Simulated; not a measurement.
# F8Be6Sr2, a composed functional: a self-consistent calculation at fixed positions

Program: an electronic-structure code (development build), plane waves with its own PAW datasets. The cell is a known structure type with other elements put in, at an estimated volume, with no exact symmetry. It was generated, and needn't be a real material.

## Input

Lengths are in Å, energies in eV and positions fractional. Keys for the starting density, mixing and convergence are left out.

```yaml
crystal:
  lattice:
    - [4.89895142, 0.07926872, -0.02872111]
    - [-2.38082725, 4.12365901, -0.01365304]
    - [-0.05580329, -0.06284816, 9.21976006]
  atoms:
    - { symbol: F, position: [0.660559, 0.324749, 0.249842] }
    - { symbol: F, position: [0.345075, 0.66501, 0.75942] }
    - { symbol: Be, position: [0.014373, 0.99116, 0.001909] }
    - { symbol: Be, position: [0.001066, 0.999501, 0.486538] }
    - { symbol: F, position: [0.66983, 0.007542, 0.005736] }
    - { symbol: F, position: [0.342626, 0.31114, 0.497977] }
    - { symbol: F, position: [0.973307, 0.666059, 0.999423] }
    - { symbol: F, position: [0.664152, 0.033484, 0.501941] }
    - { symbol: F, position: [0.316336, 0.341028, 0.986079] }
    - { symbol: F, position: [0.003592, 0.657449, 0.50004] }
    - { symbol: Sr, position: [0.318498, 0.631925, 0.253742] }
    - { symbol: Sr, position: [0.672701, 0.331898, 0.744381] }
    - { symbol: Be, position: [0.305241, 0.646817, 0.574466] }
    - { symbol: Be, position: [0.321496, 0.644312, 0.920965] }
    - { symbol: Be, position: [0.675192, 0.331182, 0.072832] }
    - { symbol: Be, position: [0.681971, 0.307911, 0.434242] }
kpoints:
  mp_grid: { grid: [4, 4, 2], shift: [0.0, 0.5, 0.0] }
magnetization:
  spin_polarized: false
scf:
  occupations: { method: fermi_dirac }
  lower_state_search: "off"
hamiltonian:
  pseudopotentials: { kind: paw }
  xc:
    exchange: { pbe: { weight: 1.0, kappa: 0.743, mu: 0.271 } }
    correlation: { pbe: { weight: 1.0, beta: 0.0487 } }
basis:
  ecutwfc: 420
```

## Result

- Free energy: -14231.3124 eV per cell, -889.4570 eV per atom (its zero depends on the PAW datasets)
- Energy extrapolated to zero smearing: -14231.2326 eV per cell
- Valence electrons: 88
- k-points at the start of the run: 16
- Spin: not polarised

Electrons near each atom are the smooth valence density's integral over a sphere (radii in Å: F 0.96, Be 1.31, Sr 1.40). The spheres may overlap, only waves up to 11 Å⁻¹ are summed, and the values aren't ionic charges.

| Atom | Electrons |
|---|---|
| F 1 | 6.78 |
| F 2 | 6.81 |
| Be 3 | 4.28 |
| Be 4 | 3.38 |
| F 5 | 6.79 |
| F 6 | 6.80 |
| F 7 | 6.84 |
| F 8 | 6.86 |
| F 9 | 6.83 |
| F 10 | 6.83 |
| Sr 11 | 8.14 |
| Sr 12 | 8.15 |
| Be 13 | 2.94 |
| Be 14 | 4.19 |
| Be 15 | 3.43 |
| Be 16 | 4.58 |

Long-wave Fourier components of the smooth valence density, as its integral over the cell times exp(-iG·r), in electrons:

| h k l | d, Å | Re | Im |
|---|---|---|---|
| 0 0 1 | 9.219 | -0.22 | 0.31 |
| 0 0 2 | 4.609 | 15.5 | 1.38 |
| 1 0 0 | 4.282 | -11.4 | 0.56 |
| 1 -1 0 | 4.162 | -12.2 | -0.40 |
| 0 1 0 | 4.161 | -12.7 | -3.17 |
| 1 0 -1 | 3.909 | -0.27 | 0.92 |
| 1 0 1 | 3.858 | 1.88 | -0.37 |
| 0 1 -1 | 3.812 | 1.16 | 2.07 |
| 1 -1 -1 | 3.798 | 3.46 | 2.15 |
| 1 -1 1 | 3.788 | 1.15 | 2.27 |
| 0 1 1 | 3.774 | -2.33 | 2.22 |
| 1 0 -2 | 3.164 | 8.36 | 1.12 |
| 1 0 2 | 3.111 | 13.2 | 0.37 |
| 0 1 -2 | 3.109 | 11.4 | 0.31 |

This state isn't known to be the ground state.
